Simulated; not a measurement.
# Ca6Al2N6, PBE: a self-consistent calculation at fixed positions

Program: an electronic-structure code (development build), plane waves with its own PAW datasets. The cell is a known structure type with other elements put in, then strained and with its atoms displaced. It was generated, and needn't be a real material.

## Input

Lengths are in Å, energies in eV and positions fractional. Keys for the starting density, mixing and convergence are left out.

```yaml
crystal:
  lattice:
    - [4.386433, 5.27622, 0.023136]
    - [4.246934, -5.16088, -0.133807]
    - [0.065494, -0.076793, -4.963242]
  atoms:
    - { symbol: Ca, position: [0.095053, 0.866323, 0.742458] }
    - { symbol: Ca, position: [0.878008, 0.097376, 0.267453] }
    - { symbol: Ca, position: [0.170887, 0.403323, 0.784876] }
    - { symbol: Ca, position: [0.838862, 0.648966, 0.252867] }
    - { symbol: Ca, position: [0.417304, 0.152138, 0.234522] }
    - { symbol: Ca, position: [0.631155, 0.852034, 0.758604] }
    - { symbol: Al, position: [0.739312, 0.281633, 0.750687] }
    - { symbol: Al, position: [0.297856, 0.662054, 0.231764] }
    - { symbol: "N", position: [0.877552, 0.114556, 0.734726] }
    - { symbol: "N", position: [0.106913, 0.876675, 0.226864] }
    - { symbol: "N", position: [0.824761, 0.581485, 0.736594] }
    - { symbol: "N", position: [0.206767, 0.43464, 0.239315] }
    - { symbol: "N", position: [0.539239, 0.813072, 0.27388] }
    - { symbol: "N", position: [0.49768, 0.187245, 0.809443] }
kpoints:
  mp_grid: { grid: [3, 3, 4], shift: [0.0, 0.0, 0.5] }
magnetization:
  spin_polarized: false
scf:
  occupations: { method: fermi_dirac }
  lower_state_search: "off"
hamiltonian:
  pseudopotentials: { kind: paw }
  xc: pbe
basis:
  ecutwfc: 420
```

## Result

- Free energy: -14288.3325 eV per cell, -1020.5952 eV per atom (its zero depends on the PAW datasets)
- Energy extrapolated to zero smearing: -14288.3263 eV per cell
- Valence electrons: 96
- k-points at the start of the run: 18
- Spin: not polarised

Electrons near each atom are the smooth valence density's integral over a sphere (radii in Å: Ca 1.40, Al 1.40, N 1.02). The spheres may overlap, only waves up to 11 Å⁻¹ are summed, and the values aren't ionic charges.

| Atom | Electrons |
|---|---|
| Ca 1 | 8.66 |
| Ca 2 | 8.66 |
| Ca 3 | 8.57 |
| Ca 4 | 8.76 |
| Ca 5 | 8.65 |
| Ca 6 | 8.74 |
| Al 7 | 4.32 |
| Al 8 | 4.11 |
| N 9 | 5.09 |
| N 10 | 4.83 |
| N 11 | 4.76 |
| N 12 | 4.99 |
| N 13 | 4.83 |
| N 14 | 4.88 |

Long-wave Fourier components of the smooth valence density, as its integral over the cell times exp(-iG·r), in electrons:

| h k l | d, Å | Re | Im |
|---|---|---|---|
| 1 0 0 | 6.740 | 9.10 | 4.13 |
| 0 1 0 | 6.561 | 11.3 | 3.70 |
| 1 -1 0 | 5.215 | 3.80 | 1.30 |
| 0 0 1 | 4.960 | 2.86 | -0.38 |
| 1 1 0 | 4.314 | -13.1 | 10.2 |
| 0 1 1 | 4.035 | 0.14 | -4.17 |
| 1 0 1 | 3.996 | -4.90 | -0.94 |
| 1 0 -1 | 3.994 | 1.09 | -5.91 |
| 0 1 -1 | 3.883 | -1.84 | -0.99 |
| 1 -1 -1 | 3.651 | 3.32 | 0.50 |
| 1 -1 1 | 3.540 | -4.37 | -3.42 |
| 2 0 0 | 3.370 | 0.83 | -0.30 |
| 1 1 1 | 3.299 | -3.98 | 3.29 |
| 0 2 0 | 3.281 | -2.90 | -0.56 |

This state isn't known to be the ground state.
